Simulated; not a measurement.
# Y, PBE: a self-consistent calculation at fixed positions

Program: an electronic-structure code (development build), plane waves with its own PAW datasets. The system is an isolated atom, molecule or cluster in a periodic box.

## Input

Lengths are in Å, energies in eV and positions fractional. Keys for the starting density, mixing and convergence are left out.

```yaml
crystal:
  lattice:
    - [10.170597, 0.0, 0.0]
    - [0.0, 10.111781, 0.0]
    - [0.0, 0.0, 10.274908]
  atoms:
    - { symbol: "Y", position: [0.5, 0.5, 0.5], spin: 1.0 }
kpoints:
  mp_grid: { grid: [1, 1, 1], shift: [0.0, 0.0, 0.0] }
magnetization:
  spin_polarized: true
scf:
  occupations: { method: gaussian, width: 0.0313 }
hamiltonian:
  pseudopotentials: { kind: paw }
  xc: pbe
basis:
  ecutwfc: 420
```

## Result

- Free energy: -3844.5113 eV per cell, -3844.5113 eV per atom (its zero depends on the PAW datasets)
- Energy extrapolated to zero smearing: -3844.5113 eV per cell
- Valence electrons: 11
- k-points at the start of the run: 1
- Spin: collinear
- Total spin moment of the cell: about 1.0 μB

Electrons near each atom are the smooth valence density's integral over a sphere (radii in Å: Y 1.40). The spheres may overlap, only waves up to 11 Å⁻¹ are summed, and the values aren't ionic charges. The spin moments are the program's own, from other spheres that don't overlap.

| Atom | Electrons | Spin moment, μB |
|---|---|---|
| Y 1 | 8.71 | 1.00 |

Long-wave Fourier components of the smooth valence density, as its integral over the cell times exp(-iG·r), in electrons:

| h k l | d, Å | Re | Im |
|---|---|---|---|
| 0 0 1 | 10.275 | -10.0 | 0.00 |
| 1 0 0 | 10.171 | -9.99 | 0.00 |
| 0 1 0 | 10.112 | -9.98 | 0.00 |
| 1 0 1 | 7.228 | 9.20 | 0.00 |
| 1 0 -1 | 7.228 | 9.20 | 0.00 |
| 0 1 1 | 7.207 | 9.19 | 0.00 |
| 0 1 -1 | 7.207 | 9.19 | 0.00 |
| 1 1 0 | 7.171 | 9.14 | 0.00 |
| 1 -1 0 | 7.171 | 9.14 | 0.00 |
| 1 1 1 | 5.880 | -8.48 | 0.00 |
| 1 1 -1 | 5.880 | -8.48 | 0.00 |
| 1 -1 1 | 5.880 | -8.48 | 0.00 |
| 1 -1 -1 | 5.880 | -8.48 | 0.00 |
| 0 0 2 | 5.138 | 8.04 | 0.00 |

This state isn't known to be the ground state.
